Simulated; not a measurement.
# Co2F4, r2SCAN +U: a self-consistent calculation at fixed positions

Program: an electronic-structure code (development build), plane waves with its own PAW datasets. The cell is a known structure type with other elements put in, at an estimated volume. It was generated, and needn't be a real material.

## Input

Lengths are in Å, energies in eV and positions fractional. Keys for the starting density, mixing and convergence are left out.

```yaml
crystal:
  lattice:
    - [4.90028377, 0.0, 0.0]
    - [0.0, 4.90028377, 0.0]
    - [0.0, 0.0, 3.22120975]
  atoms:
    - { symbol: Co, position: [0.0, 0.0, 0.0], spin: 3.0 }
    - { symbol: Co, position: [0.5, 0.5, 0.5], spin: -3.0 }
    - { symbol: F, position: [0.304, 0.304, 0.0] }
    - { symbol: F, position: [0.696, 0.696, 0.0] }
    - { symbol: F, position: [0.804, 0.196, 0.5] }
    - { symbol: F, position: [0.196, 0.804, 0.5] }
kpoints:
  mp_grid: { grid: [4, 4, 6], shift: [0.0, 0.0, 0.0] }
magnetization:
  spin_polarized: true
scf:
  occupations: { method: fermi_dirac }
hamiltonian:
  pseudopotentials: { kind: paw }
  xc: r2scan
  hubbard:
    projectors: all-electron-ortho-atomic
    sites: [{ species: Co, l: d, u_eff: 6.57 }]
basis:
  ecutwfc: 500
```

## Result

- Free energy: -13502.6175 eV per cell, -2250.4362 eV per atom (its zero depends on the PAW datasets)
- Energy extrapolated to zero smearing: -13502.6175 eV per cell
- Valence electrons: 62
- k-points at the start of the run: 52 (the crystal's symmetry wasn't imposed)
- Spin: collinear
- Total spin moment of the cell: about 0.0 μB

Electrons near each atom are the smooth valence density's integral over a sphere (radii in Å: Co 1.39, F 0.96). The spheres may overlap, only waves up to 11 Å⁻¹ are summed, and the values aren't ionic charges. The spin moments are the program's own, from other spheres that don't overlap.

| Atom | Electrons | Spin moment, μB |
|---|---|---|
| Co 1 | 16.01 | 2.72 |
| Co 2 | 16.01 | -2.72 |
| F 3 | 6.76 | -0.01 |
| F 4 | 6.76 | -0.01 |
| F 5 | 6.76 | 0.01 |
| F 6 | 6.76 | 0.01 |

Long-wave Fourier components of the smooth valence density, as its integral over the cell times exp(-iG·r), in electrons:

| h k l | d, Å | Re | Im |
|---|---|---|---|
| 1 1 0 | 3.465 | 28.8 | 0.00 |
| 1 -1 0 | 3.465 | 28.8 | 0.00 |
| 0 1 1 | 2.692 | 16.5 | 0.00 |
| 0 1 -1 | 2.692 | 16.5 | 0.00 |
| 1 0 1 | 2.692 | 16.5 | 0.00 |
| 1 0 -1 | 2.692 | 16.5 | 0.00 |
| 0 2 0 | 2.450 | 7.20 | 0.00 |
| 2 0 0 | 2.450 | 7.22 | 0.00 |
| 1 1 1 | 2.359 | -16.7 | 0.00 |
| 1 1 -1 | 2.359 | -16.7 | 0.00 |
| 1 -1 1 | 2.359 | 16.7 | 0.00 |
| 1 -1 -1 | 2.359 | 16.7 | 0.00 |
| 1 2 0 | 2.192 | 10.4 | 0.00 |
| 1 -2 0 | 2.192 | -10.4 | 0.00 |

This state isn't known to be the ground state.
